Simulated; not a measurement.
# La2Zn4, r2SCAN: a self-consistent calculation at fixed positions

Program: an electronic-structure code (development build), plane waves with its own PAW datasets. The cell is a known structure type with other elements put in, then strained and with its atoms displaced. It was generated, and needn't be a real material.

## Input

Lengths are in Å, energies in eV and positions fractional. Keys for the starting density, mixing and convergence are left out.

```yaml
crystal:
  lattice:
    - [-2.291907, 3.667391, 3.596257]
    - [4.893225, 0.057885, 0.131388]
    - [2.386324, 4.064614, -3.934509]
  atoms:
    - { symbol: La, position: [0.308353, 0.972462, 0.213836] }
    - { symbol: La, position: [0.707184, 0.939855, 0.78973] }
    - { symbol: Zn, position: [0.299839, 0.362303, 0.640989] }
    - { symbol: Zn, position: [0.883754, 0.329107, 0.245048] }
    - { symbol: Zn, position: [0.745045, 0.708058, 0.399454] }
    - { symbol: Zn, position: [0.120457, 0.635767, 0.784589] }
kpoints:
  mp_grid: { grid: [4, 4, 3], shift: [0.5, 0.0, 0.5] }
magnetization:
  spin_polarized: false
scf:
  occupations: { method: cold, width: 0.026 }
  lower_state_search: "off"
hamiltonian:
  pseudopotentials: { kind: paw }
  xc: r2scan
basis:
  ecutwfc: 500
```

## Result

- Free energy: -25833.6599 eV per cell, -4305.6100 eV per atom (its zero depends on the PAW datasets)
- Energy extrapolated to zero smearing: -25833.6601 eV per cell
- Valence electrons: 70
- k-points at the start of the run: 24
- Spin: not polarised

Electrons near each atom are the smooth valence density's integral over a sphere (radii in Å: La 1.40, Zn 1.40). The spheres may overlap, only waves up to 11 Å⁻¹ are summed, and the values aren't ionic charges.

| Atom | Electrons |
|---|---|
| La 1 | 8.19 |
| La 2 | 8.19 |
| Zn 3 | 11.28 |
| Zn 4 | 11.21 |
| Zn 5 | 11.28 |
| Zn 6 | 11.27 |

Long-wave Fourier components of the smooth valence density, as its integral over the cell times exp(-iG·r), in electrons:

| h k l | d, Å | Re | Im |
|---|---|---|---|
| 0 0 1 | 5.681 | -9.12 | 1.71 |
| 1 0 0 | 5.197 | 7.31 | 0.53 |
| 0 1 0 | 4.225 | -8.32 | 4.23 |
| 0 1 1 | 4.179 | 1.70 | -6.26 |
| 1 -1 0 | 4.076 | -2.82 | 4.65 |
| 1 -1 -1 | 4.013 | -5.57 | -5.06 |
| 1 0 1 | 3.854 | 18.1 | -4.95 |
| 1 0 -1 | 3.816 | -12.0 | -1.10 |
| 0 1 -1 | 2.926 | 10.0 | 3.57 |
| 1 -1 1 | 2.884 | -20.2 | 2.69 |
| 0 1 2 | 2.881 | -14.1 | 4.75 |
| 0 0 2 | 2.841 | -21.2 | 2.90 |
| 1 1 0 | 2.818 | -12.6 | 4.14 |
| 1 -1 -2 | 2.818 | 14.8 | -1.76 |

This state isn't known to be the ground state.
